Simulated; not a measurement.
# NOH2Li2, r2SCAN0: a self-consistent calculation at fixed positions

Program: an electronic-structure code (development build), plane waves with its own PAW datasets. The cell is a crystal's, with a point defect. It was generated, and needn't be a real material.

## Input

Lengths are in Å, energies in eV and positions fractional. Keys for the starting density, mixing and convergence are left out.

```yaml
crystal:
  lattice:
    - [3.634749, 0.013412, 0.002676]
    - [0.013412, 3.580781, -0.023939]
    - [0.00327, -0.029259, 4.374825]
  atoms:
    - { symbol: "N", position: [0.017488, 0.526972, 0.219815] }
    - { symbol: O, position: [0.517016, 0.009484, 0.804365] }
    - { symbol: H, position: [0.998495, 0.495745, 0.411238] }
    - { symbol: H, position: [0.468647, 0.020911, 0.576367] }
    - { symbol: Li, position: [0.000747, 0.013535, 0.012026] }
    - { symbol: Li, position: [0.488483, 0.486506, 0.006887] }
kpoints:
  mp_grid: { grid: [3, 3, 3], shift: [0, 0, 0] }
magnetization:
  spin_polarized: false
scf:
  occupations: { method: fermi_dirac, width: 0.0164 }
hamiltonian:
  pseudopotentials: { kind: paw }
  xc: r2scan0
basis:
  ecutwfc: 500
```

## Result

The hybrid ran on the mesh above. Its free energy and density were then corrected to a 5×5×4 mesh, by adding the change that an r2SCAN run showed between the two meshes.

- Free energy: -1394.6637 eV per cell, -232.4439 eV per atom (its zero depends on the PAW datasets)
- Valence electrons: 19
- k-points at the start of the run: 14
- Spin: not polarised

Electrons near each atom are the smooth valence density's integral over a sphere (radii in Å: N 1.02, O 0.95, H 0.66, Li 1.40). The spheres may overlap, only waves up to 11 Å⁻¹ are summed, and the values aren't ionic charges.

| Atom | Electrons |
|---|---|
| N 1 | 5.04 |
| O 2 | 5.83 |
| H 3 | 1.35 |
| H 4 | 0.94 |
| Li 5 | 3.50 |
| Li 6 | 3.52 |

Long-wave Fourier components of the smooth valence density, as its integral over the cell times exp(-iG·r), in electrons:

| h k l | d, Å | Re | Im |
|---|---|---|---|
| 0 0 1 | 4.375 | 5.95 | 0.54 |
| 1 0 0 | 3.635 | -0.99 | -0.17 |
| 0 1 0 | 3.580 | 1.11 | -0.06 |
| 1 0 1 | 2.798 | -1.64 | -7.95 |
| 1 0 -1 | 2.793 | -0.07 | 7.91 |
| 0 1 -1 | 2.789 | 0.07 | -7.98 |
| 0 1 1 | 2.753 | 1.66 | 7.40 |
| 1 1 0 | 2.560 | -4.30 | 1.57 |
| 1 -1 0 | 2.541 | -4.36 | 0.01 |
| 1 1 -1 | 2.218 | 2.12 | 1.50 |
| 1 -1 1 | 2.208 | 2.00 | -0.78 |
| 1 1 1 | 2.201 | 2.35 | -0.58 |
| 1 -1 -1 | 2.187 | 2.42 | 1.20 |
| 0 0 2 | 2.187 | -1.30 | 0.99 |

This state isn't known to be the ground state.
